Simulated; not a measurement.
# DyRu3B2, PBE: a self-consistent calculation at fixed positions

Program: an electronic-structure code (development build), plane waves with its own PAW datasets. The cell matches entry 1510662 of the Crystallography Open Database, at 1.014 times its volume per atom.

## Input

Lengths are in Å, energies in eV and positions fractional. Keys for the starting density, mixing and convergence are left out.

```yaml
crystal:
  lattice:
    - [5.511216, 0.0, 0.0]
    - [-2.755608, 4.772853, 0.0]
    - [0.0, 0.0, 3.025391]
  atoms:
    - { symbol: Dy, position: [0.0, 0.0, 0.0] }
    - { symbol: Ru, position: [0.5, 0.0, 0.5] }
    - { symbol: Ru, position: [0.5, 0.5, 0.5] }
    - { symbol: Ru, position: [0.0, 0.5, 0.5] }
    - { symbol: B, position: [0.3333, 0.6667, 0.0] }
    - { symbol: B, position: [0.6666, 0.3333, 0.0] }
kpoints:
  mp_grid: { grid: [4, 4, 6], shift: [0.0, 0.0, 0.0] }
magnetization:
  spin_polarized: false
scf:
  occupations: { method: cold, width: 0.0513 }
  lower_state_search: "off"
hamiltonian:
  pseudopotentials: { kind: paw }
  xc: pbe
basis:
  ecutwfc: 420
```

## Result

- Free energy: -28551.8428 eV per cell, -4758.6405 eV per atom (its zero depends on the PAW datasets)
- Energy extrapolated to zero smearing: -28551.8490 eV per cell
- Valence electrons: 74
- k-points at the start of the run: 28
- Spin: not polarised

Electrons near each atom are the smooth valence density's integral over a sphere (radii in Å: Dy 1.40, Ru 1.40, B 1.15). The spheres may overlap, only waves up to 11 Å⁻¹ are summed, and the values aren't ionic charges.

| Atom | Electrons |
|---|---|
| Dy 1 | 17.98 |
| Ru 2 | 15.48 |
| Ru 3 | 15.48 |
| Ru 4 | 15.48 |
| B 5 | 3.15 |
| B 6 | 3.15 |

Long-wave Fourier components of the smooth valence density, as its integral over the cell times exp(-iG·r), in electrons:

| h k l | d, Å | Re | Im |
|---|---|---|---|
| 1 0 0 | 4.773 | 1.09 | 0.00 |
| 1 -1 0 | 4.773 | 1.09 | 0.00 |
| 0 1 0 | 4.773 | 1.09 | 0.00 |
| 0 0 1 | 3.025 | -13.6 | 0.00 |
| 2 -1 0 | 2.756 | 5.20 | 0.00 |
| 1 1 0 | 2.756 | 5.20 | 0.00 |
| 1 -2 0 | 2.756 | 5.20 | 0.00 |
| 1 0 1 | 2.555 | 18.3 | 0.00 |
| 1 0 -1 | 2.555 | 18.3 | 0.00 |
| 1 -1 1 | 2.555 | 18.3 | 0.00 |
| 1 -1 -1 | 2.555 | 18.3 | 0.00 |
| 0 1 1 | 2.555 | 18.3 | 0.00 |
| 0 1 -1 | 2.555 | 18.3 | 0.00 |
| 2 0 0 | 2.386 | 31.9 | 0.00 |

This state isn't known to be the ground state.
